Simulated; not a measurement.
# SBeO4Zn4F8, r2SCAN: a self-consistent calculation at fixed positions

Program: an electronic-structure code (development build), plane waves with its own PAW datasets. The cell is a stack of two films. It was generated, and needn't be a real material.

## Input

Lengths are in Å, energies in eV and positions fractional. Keys for the starting density, mixing and convergence are left out.

```yaml
crystal:
  lattice:
    - [4.480873, 0.026325, -0.079863]
    - [0.026325, 4.544605, -0.056303]
    - [-0.178341, -0.12573, 10.169819]
  atoms:
    - { symbol: S, position: [0.02157, 0.156961, 0.287185] }
    - { symbol: Be, position: [0.529209, 0.147306, 0.118712] }
    - { symbol: O, position: [0.225318, 0.02707, 0.193435] }
    - { symbol: O, position: [0.668747, 0.8505, 0.053148] }
    - { symbol: O, position: [0.806483, 0.278096, 0.184506] }
    - { symbol: O, position: [0.389706, 0.443908, 0.057891] }
    - { symbol: Zn, position: [0.635949, 0.639426, 0.401112] }
    - { symbol: Zn, position: [0.564764, 0.600496, 0.760749] }
    - { symbol: Zn, position: [0.081429, 0.085185, 0.568513] }
    - { symbol: Zn, position: [0.087951, 0.099999, 0.878452] }
    - { symbol: F, position: [0.902489, 0.952163, 0.411004] }
    - { symbol: F, position: [0.91467, 0.921198, 0.740769] }
    - { symbol: F, position: [0.826004, 0.424665, 0.56999] }
    - { symbol: F, position: [0.787579, 0.437787, 0.877955] }
    - { symbol: F, position: [0.333667, 0.349859, 0.39575] }
    - { symbol: F, position: [0.299386, 0.358884, 0.726262] }
    - { symbol: F, position: [0.384746, 0.809824, 0.562496] }
    - { symbol: F, position: [0.431688, 0.838624, 0.885273] }
kpoints:
  mp_grid: { grid: [4, 4, 2], shift: [0.0, 0.5, 0.0] }
magnetization:
  spin_polarized: false
scf:
  occupations: { method: fermi_dirac, width: 0.0204 }
  lower_state_search: "off"
hamiltonian:
  pseudopotentials: { kind: paw }
  xc: r2scan
basis:
  ecutwfc: 500
```

## Result

- Free energy: -23044.1362 eV per cell, -1280.2298 eV per atom (its zero depends on the PAW datasets)
- Energy extrapolated to zero smearing: -23044.1340 eV per cell
- Valence electrons: 136
- k-points at the start of the run: 16
- Spin: not polarised

Electrons near each atom are the smooth valence density's integral over a sphere (radii in Å: S 1.32, Be 1.31, O 0.95, Zn 1.40, F 0.96). The spheres may overlap, only waves up to 11 Å⁻¹ are summed, and the values aren't ionic charges.

| Atom | Electrons |
|---|---|
| S 1 | 8.19 |
| Be 2 | 4.89 |
| O 3 | 5.99 |
| O 4 | 5.41 |
| O 5 | 5.97 |
| O 6 | 5.45 |
| Zn 7 | 11.42 |
| Zn 8 | 13.37 |
| Zn 9 | 11.95 |
| Zn 10 | 11.68 |
| F 11 | 6.92 |
| F 12 | 6.82 |
| F 13 | 6.74 |
| F 14 | 6.83 |
| F 15 | 6.77 |
| F 16 | 6.87 |
| F 17 | 6.76 |
| F 18 | 6.81 |

Long-wave Fourier components of the smooth valence density, as its integral over the cell times exp(-iG·r), in electrons:

| h k l | d, Å | Re | Im |
|---|---|---|---|
| 0 0 1 | 10.163 | -10.1 | 17.0 |
| 0 0 2 | 5.081 | -1.10 | 12.1 |
| 0 1 0 | 4.543 | 4.90 | -4.38 |
| 1 0 0 | 4.479 | -0.55 | 2.23 |
| 0 1 -1 | 4.186 | 8.35 | 0.84 |
| 1 0 -1 | 4.152 | -10.5 | -0.66 |
| 0 1 1 | 4.111 | -5.01 | -5.85 |
| 1 0 1 | 4.046 | -3.56 | 0.35 |
| 0 1 -2 | 3.429 | 9.56 | 8.92 |
| 1 0 -2 | 3.420 | 4.69 | 2.74 |
| 0 0 3 | 3.388 | -14.6 | -6.64 |
| 0 1 2 | 3.346 | -2.73 | 1.59 |
| 1 0 2 | 3.303 | -6.76 | -1.92 |
| 1 1 0 | 3.207 | 16.1 | -38.5 |

This state isn't known to be the ground state.
